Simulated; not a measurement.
# Cs4B2As4, a composed functional: a self-consistent calculation at fixed positions

Program: an electronic-structure code (development build), plane waves with its own PAW datasets. The cell is a known structure type with other elements put in, at an estimated volume, with no exact symmetry. It was generated, and needn't be a real material.

## Input

Lengths are in Å, energies in eV and positions fractional. Keys for the starting density, mixing and convergence are left out.

```yaml
crystal:
  lattice:
    - [0.00421017, -0.00414052, 6.74859537]
    - [6.78160409, -3.62928888, 3.38075723]
    - [6.76835563, 3.6123437, -3.37228414]
  atoms:
    - { symbol: Cs, position: [0.367963, 0.980384, 0.702452] }
    - { symbol: Cs, position: [0.681627, 0.967068, 0.320954] }
    - { symbol: Cs, position: [0.18098, 0.709001, 0.043497] }
    - { symbol: Cs, position: [0.828909, 0.301595, 0.978289] }
    - { symbol: B, position: [0.255082, 0.501362, 0.532602] }
    - { symbol: B, position: [0.792631, 0.479439, 0.520571] }
    - { symbol: As, position: [0.337754, 0.767306, 0.432315] }
    - { symbol: As, position: [0.645218, 0.241979, 0.592633] }
    - { symbol: As, position: [0.187676, 0.436593, 0.735612] }
    - { symbol: As, position: [0.849741, 0.571808, 0.246716] }
kpoints:
  mp_grid: { grid: [4, 3, 3], shift: [0.0, 0.0, 0.0] }
magnetization:
  spin_polarized: false
scf:
  occupations: { method: fermi_dirac }
  lower_state_search: "off"
hamiltonian:
  pseudopotentials: { kind: paw }
  xc: { exchange: { slater: 0.58, b88: 0.42 }, correlation: vwn5 }
basis:
  ecutwfc: 420
```

## Result

- Free energy: -42068.1021 eV per cell, -4206.8102 eV per atom (its zero depends on the PAW datasets)
- Energy extrapolated to zero smearing: -42067.9850 eV per cell
- Valence electrons: 102
- k-points at the start of the run: 19
- Spin: not polarised

Electrons near each atom are the smooth valence density's integral over a sphere (radii in Å: Cs 1.40, B 1.15, As 1.40). The spheres may overlap, only waves up to 11 Å⁻¹ are summed, and the values aren't ionic charges.

| Atom | Electrons |
|---|---|
| Cs 1 | 6.71 |
| Cs 2 | 6.71 |
| Cs 3 | 6.71 |
| Cs 4 | 6.72 |
| B 5 | 2.62 |
| B 6 | 2.23 |
| As 7 | 13.91 |
| As 8 | 13.89 |
| As 9 | 14.24 |
| As 10 | 13.91 |

Long-wave Fourier components of the smooth valence density, as its integral over the cell times exp(-iG·r), in electrons:

| h k l | d, Å | Re | Im |
|---|---|---|---|
| 0 1 1 | 6.775 | 22.9 | -1.70 |
| 0 1 0 | 6.391 | -18.3 | 2.67 |
| 0 0 1 | 6.377 | -21.4 | 2.04 |
| 1 1 0 | 6.044 | 1.05 | 2.93 |
| 1 0 -1 | 6.038 | 0.18 | 8.25 |
| 1 1 -1 | 4.939 | 6.88 | -4.56 |
| 1 0 0 | 4.933 | -2.78 | -1.47 |
| 1 2 0 | 3.996 | 25.4 | -4.19 |
| 1 -1 -1 | 3.989 | 22.2 | -0.76 |
| 1 1 1 | 3.986 | -19.7 | 0.83 |
| 1 0 -2 | 3.986 | -16.1 | -1.84 |
| 0 2 1 | 3.836 | -10.3 | -2.35 |
| 0 1 2 | 3.827 | -6.84 | 5.83 |
| 1 2 1 | 3.756 | 0.23 | 1.90 |

This state isn't known to be the ground state.
